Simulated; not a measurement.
# Pd4Pu4, PBE: a self-consistent calculation at fixed positions

Program: an electronic-structure code (development build), plane waves with its own PAW datasets. The cell matches entry 2106669 of the Crystallography Open Database, at 1.016 times its volume per atom.

## Input

Lengths are in Å, energies in eV and positions fractional. Keys for the starting density, mixing and convergence are left out.

```yaml
crystal:
  lattice:
    - [7.07217574, 0.0, 0.0]
    - [0.0, 4.57339392, 0.0]
    - [0.0, 0.0, 5.69211644]
  atoms:
    - { symbol: Pd, position: [0.0447, 0.25, 0.651] }
    - { symbol: Pd, position: [0.4553, 0.75, 0.151] }
    - { symbol: Pd, position: [0.5447, 0.25, 0.849] }
    - { symbol: Pd, position: [0.9553, 0.75, 0.349] }
    - { symbol: Pu, position: [0.1795, 0.25, 0.1413] }
    - { symbol: Pu, position: [0.3205, 0.75, 0.6413] }
    - { symbol: Pu, position: [0.6795, 0.25, 0.3587] }
    - { symbol: Pu, position: [0.8205, 0.75, 0.8587] }
kpoints:
  mp_grid: { grid: [3, 4, 3], shift: [0.5, 0.0, 0.5] }
magnetization:
  spin_polarized: true
scf:
  occupations: { method: fermi_dirac }
hamiltonian:
  pseudopotentials: { kind: paw }
  xc: pbe
basis:
  ecutwfc: 420
```

## Result

- Free energy: -88182.5879 eV per cell, -11022.8235 eV per atom (its zero depends on the PAW datasets)
- Energy extrapolated to zero smearing: -88182.0961 eV per cell
- Valence electrons: 136
- k-points at the start of the run: 12
- Spin: collinear
- Total spin moment of the cell: about 22.4 μB

Electrons near each atom are the smooth valence density's integral over a sphere (radii in Å: Pd 1.40, Pu 1.40). The spheres may overlap, only waves up to 11 Å⁻¹ are summed, and the values aren't ionic charges. The spin moments are the program's own, from other spheres that don't overlap.

| Atom | Electrons | Spin moment, μB |
|---|---|---|
| Pd 1 | 17.38 | -0.03 |
| Pd 2 | 17.38 | -0.03 |
| Pd 3 | 17.38 | -0.03 |
| Pd 4 | 17.38 | -0.03 |
| Pu 5 | 13.29 | 5.00 |
| Pu 6 | 13.29 | 5.00 |
| Pu 7 | 13.29 | 5.00 |
| Pu 8 | 13.29 | 5.00 |

Long-wave Fourier components of the smooth valence density, as the integral over the cell of the density times exp(-iG·r), in electrons:

| h k l | d, Å | Re | Im |
|---|---|---|---|
| 1 0 1 | 4.434 | -21.0 | 0.00 |
| 1 0 -1 | 4.434 | -21.0 | 0.00 |
| 0 1 1 | 3.565 | 14.6 | 0.00 |
| 0 1 -1 | 3.565 | -14.6 | 0.00 |
| 2 0 0 | 3.536 | 21.5 | 0.00 |
| 1 1 1 | 3.183 | -10.5 | 0.00 |
| 1 1 -1 | 3.183 | -10.5 | 0.00 |
| 1 -1 1 | 3.183 | 10.5 | 0.00 |
| 1 -1 -1 | 3.183 | 10.5 | 0.00 |
| 2 0 1 | 3.004 | 2.22 | 0.00 |
| 2 0 -1 | 3.004 | -2.22 | 0.00 |
| 0 0 2 | 2.846 | -20.1 | 0.00 |
| 2 1 0 | 2.797 | -44.5 | 0.00 |
| 2 -1 0 | 2.797 | 44.5 | 0.00 |

This state isn't known to be the ground state. An open f shell has many self-consistent states, and a run often ends in a higher one.
